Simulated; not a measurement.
# H6Li2Gd2, PBE: a self-consistent calculation at fixed positions

Program: an electronic-structure code (development build), plane waves with its own PAW datasets. The cell is a known structure type with other elements put in, at an estimated volume. It was generated, and needn't be a real material.

## Input

Lengths are in Å, energies in eV and positions fractional. Keys for the starting density, mixing and convergence are left out.

```yaml
crystal:
  lattice:
    - [3.6938067, 0.0, 0.0]
    - [0.0, 3.6938067, 0.0]
    - [0.0, 0.0, 7.38761339]
  atoms:
    - { symbol: H, position: [0.5, 0.0, 0.0] }
    - { symbol: H, position: [0.5, 0.0, 0.5] }
    - { symbol: H, position: [0.0, 0.5, 0.0] }
    - { symbol: H, position: [0.0, 0.5, 0.5] }
    - { symbol: H, position: [0.0, 0.0, 0.25] }
    - { symbol: H, position: [0.0, 0.0, 0.75] }
    - { symbol: Li, position: [0.0, 0.0, 0.0] }
    - { symbol: Li, position: [0.0, 0.0, 0.5] }
    - { symbol: Gd, position: [0.5, 0.5, 0.25] }
    - { symbol: Gd, position: [0.5, 0.5, 0.75] }
kpoints:
  mp_grid: { grid: [5, 5, 3], shift: [0.5, 0.5, 0.5] }
magnetization:
  spin_polarized: true
scf:
  occupations: { method: fermi_dirac }
hamiltonian:
  pseudopotentials: { kind: paw }
  xc: pbe
basis:
  ecutwfc: 420
```

## Result

- Free energy: -19173.2618 eV per cell, -1917.3262 eV per atom (its zero depends on the PAW datasets)
- Energy extrapolated to zero smearing: -19173.1314 eV per cell
- Valence electrons: 48
- k-points at the start of the run: 12
- Spin: collinear
- Total spin moment of the cell: about 14.4 μB

Electrons near each atom are the smooth valence density's integral over a sphere (radii in Å: H 0.66, Li 1.40, Gd 1.40). The spheres may overlap, only waves up to 11 Å⁻¹ are summed, and the values aren't ionic charges. The spin moments are the program's own, from other spheres that don't overlap.

| Atom | Electrons | Spin moment, μB |
|---|---|---|
| H 1 | 0.64 | -0.02 |
| H 2 | 0.64 | -0.02 |
| H 3 | 0.64 | -0.02 |
| H 4 | 0.64 | -0.02 |
| H 5 | 0.64 | -0.02 |
| H 6 | 0.64 | -0.02 |
| Li 7 | 3.26 | 0.00 |
| Li 8 | 3.26 | 0.00 |
| Gd 9 | 15.72 | 6.81 |
| Gd 10 | 15.72 | 6.81 |

Long-wave Fourier components of the smooth valence density, as its integral over the cell times exp(-iG·r), in electrons:

| h k l | d, Å | Re | Im |
|---|---|---|---|
| 0 1 0 | 3.694 | -18.5 | 0.00 |
| 1 0 0 | 3.694 | -18.5 | 0.00 |
| 0 0 2 | 3.694 | -18.5 | 0.00 |
| 1 1 0 | 2.612 | 20.5 | 0.00 |
| 1 -1 0 | 2.612 | 20.5 | 0.00 |
| 0 1 2 | 2.612 | 20.5 | 0.00 |
| 0 1 -2 | 2.612 | 20.5 | 0.00 |
| 1 0 2 | 2.612 | 20.5 | 0.00 |
| 1 0 -2 | 2.612 | 20.5 | 0.00 |
| 1 1 2 | 2.133 | -14.4 | 0.00 |
| 1 1 -2 | 2.133 | -14.4 | 0.00 |
| 1 -1 2 | 2.133 | -14.4 | 0.00 |
| 1 -1 -2 | 2.133 | -14.4 | 0.00 |
| 0 2 0 | 1.847 | 16.9 | 0.00 |

This state isn't known to be the ground state.
